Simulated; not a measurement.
# Cs2TlCl6, PBE: a self-consistent calculation at fixed positions

Program: an electronic-structure code (development build), plane waves with its own PAW datasets. The cell is a known structure type with other elements put in, then strained and with its atoms displaced. It was generated, and needn't be a real material.

## Input

Lengths are in Å, energies in eV and positions fractional. Keys for the starting density, mixing and convergence are left out.

```yaml
crystal:
  lattice:
    - [0.019188, 5.236675, 5.150152]
    - [5.232409, -0.060445, 5.229785]
    - [5.143271, 5.227169, 0.028694]
  atoms:
    - { symbol: Cs, position: [0.253799, 0.248198, 0.258077] }
    - { symbol: Cs, position: [0.763071, 0.739245, 0.744352] }
    - { symbol: Tl, position: [0.001987, 0.9999, 0.003647] }
    - { symbol: Cl, position: [0.775295, 0.248504, 0.204428] }
    - { symbol: Cl, position: [0.227165, 0.765365, 0.222134] }
    - { symbol: Cl, position: [0.245304, 0.775878, 0.765136] }
    - { symbol: Cl, position: [0.764923, 0.252477, 0.771744] }
    - { symbol: Cl, position: [0.218039, 0.241377, 0.752611] }
    - { symbol: Cl, position: [0.742698, 0.75749, 0.26216] }
kpoints:
  mp_grid: { grid: [3, 3, 3], shift: [0.5, 0.5, 0.0] }
magnetization:
  spin_polarized: false
scf:
  occupations: { method: cold, width: 0.0563 }
  lower_state_search: "off"
hamiltonian:
  pseudopotentials: { kind: paw }
  xc: pbe
basis:
  ecutwfc: 420
```

## Result

- Free energy: -29271.7838 eV per cell, -3252.4204 eV per atom (its zero depends on the PAW datasets)
- Energy extrapolated to zero smearing: -29271.7803 eV per cell
- Valence electrons: 73
- k-points at the start of the run: 14
- Spin: not polarised

Electrons near each atom are the smooth valence density's integral over a sphere (radii in Å: Cs 1.40, Tl 1.40, Cl 1.28). The spheres may overlap, only waves up to 11 Å⁻¹ are summed, and the values aren't ionic charges.

| Atom | Electrons |
|---|---|
| Cs 1 | 6.69 |
| Cs 2 | 6.69 |
| Tl 3 | 11.60 |
| Cl 4 | 6.24 |
| Cl 5 | 6.26 |
| Cl 6 | 6.21 |
| Cl 7 | 6.19 |
| Cl 8 | 6.25 |
| Cl 9 | 6.16 |

Long-wave Fourier components of the smooth valence density, as its integral over the cell times exp(-iG·r), in electrons:

| h k l | d, Å | Re | Im |
|---|---|---|---|
| 0 1 0 | 6.098 | 12.4 | -0.12 |
| 1 1 1 | 6.006 | 18.0 | -0.34 |
| 1 0 0 | 5.974 | 14.4 | -0.06 |
| 0 0 1 | 5.960 | 13.8 | 0.04 |
| 1 0 1 | 5.262 | 9.67 | 1.10 |
| 0 1 1 | 5.177 | 9.73 | -1.70 |
| 1 1 0 | 5.175 | 9.29 | -3.29 |
| 1 -1 0 | 3.715 | 7.91 | -0.66 |
| 0 1 -1 | 3.707 | 7.65 | -0.70 |
| 1 2 1 | 3.699 | 8.09 | -0.40 |
| 2 1 1 | 3.672 | 8.44 | -3.85 |
| 1 1 2 | 3.666 | 8.74 | -0.89 |
| 1 0 -1 | 3.622 | 8.02 | -0.38 |
| 1 -1 1 | 3.190 | 4.48 | -0.52 |

This state isn't known to be the ground state.
